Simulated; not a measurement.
# ThTe, r2SCAN: a self-consistent calculation at fixed positions

Program: an electronic-structure code (development build), plane waves with its own PAW datasets. The cell is a known structure type with other elements put in, then strained and with its atoms displaced. It was generated, and needn't be a real material.

## Input

Lengths are in Å, energies in eV and positions fractional. Keys for the starting density, mixing and convergence are left out.

```yaml
crystal:
  lattice:
    - [0.087302, 3.451601, 3.385872]
    - [3.512807, 0.071554, 3.40162]
    - [3.538615, 3.493156, 0.045746]
  atoms:
    - { symbol: Th, position: [0.969444, 0.987867, 0.07842] }
    - { symbol: Te, position: [0.507856, 0.581563, 0.52237] }
kpoints:
  mp_grid: { grid: [5, 5, 5], shift: [0.0, 0.5, 0.5] }
magnetization:
  spin_polarized: false
scf:
  occupations: { method: fermi_dirac }
  lower_state_search: "off"
hamiltonian:
  pseudopotentials: { kind: paw }
  xc: r2scan
basis:
  ecutwfc: 500
```

## Result

- Free energy: -20240.6069 eV per cell, -10120.3034 eV per atom (its zero depends on the PAW datasets)
- Energy extrapolated to zero smearing: -20240.5654 eV per cell
- Valence electrons: 28
- k-points at the start of the run: 63
- Spin: not polarised

Electrons near each atom are the smooth valence density's integral over a sphere (radii in Å: Th 1.40, Te 1.40). The spheres may overlap, only waves up to 11 Å⁻¹ are summed, and the values aren't ionic charges.

| Atom | Electrons |
|---|---|
| Th 1 | 8.44 |
| Te 2 | 14.19 |

Long-wave Fourier components of the smooth valence density, as its integral over the cell times exp(-iG·r), in electrons:

| h k l | d, Å | Re | Im |
|---|---|---|---|
| 1 1 1 | 4.037 | -3.01 | 6.26 |
| 0 0 1 | 3.966 | -6.28 | -1.21 |
| 0 1 0 | 3.928 | -4.22 | 6.15 |
| 1 0 0 | 3.905 | -5.80 | 1.69 |
| 0 1 1 | 3.480 | 12.8 | -8.36 |
| 1 0 1 | 3.435 | 14.8 | -3.39 |
| 1 1 0 | 3.370 | 13.1 | -4.21 |
| 1 1 2 | 2.486 | 7.07 | -7.47 |
| 1 2 1 | 2.443 | 4.94 | -7.50 |
| 2 1 1 | 2.416 | 7.72 | -5.22 |
| 1 -1 0 | 2.406 | 8.99 | 3.63 |
| 1 0 -1 | 2.400 | 9.13 | 2.05 |
| 0 1 -1 | 2.396 | 8.78 | -1.54 |
| 1 2 2 | 2.121 | -0.17 | 5.41 |

This state isn't known to be the ground state.
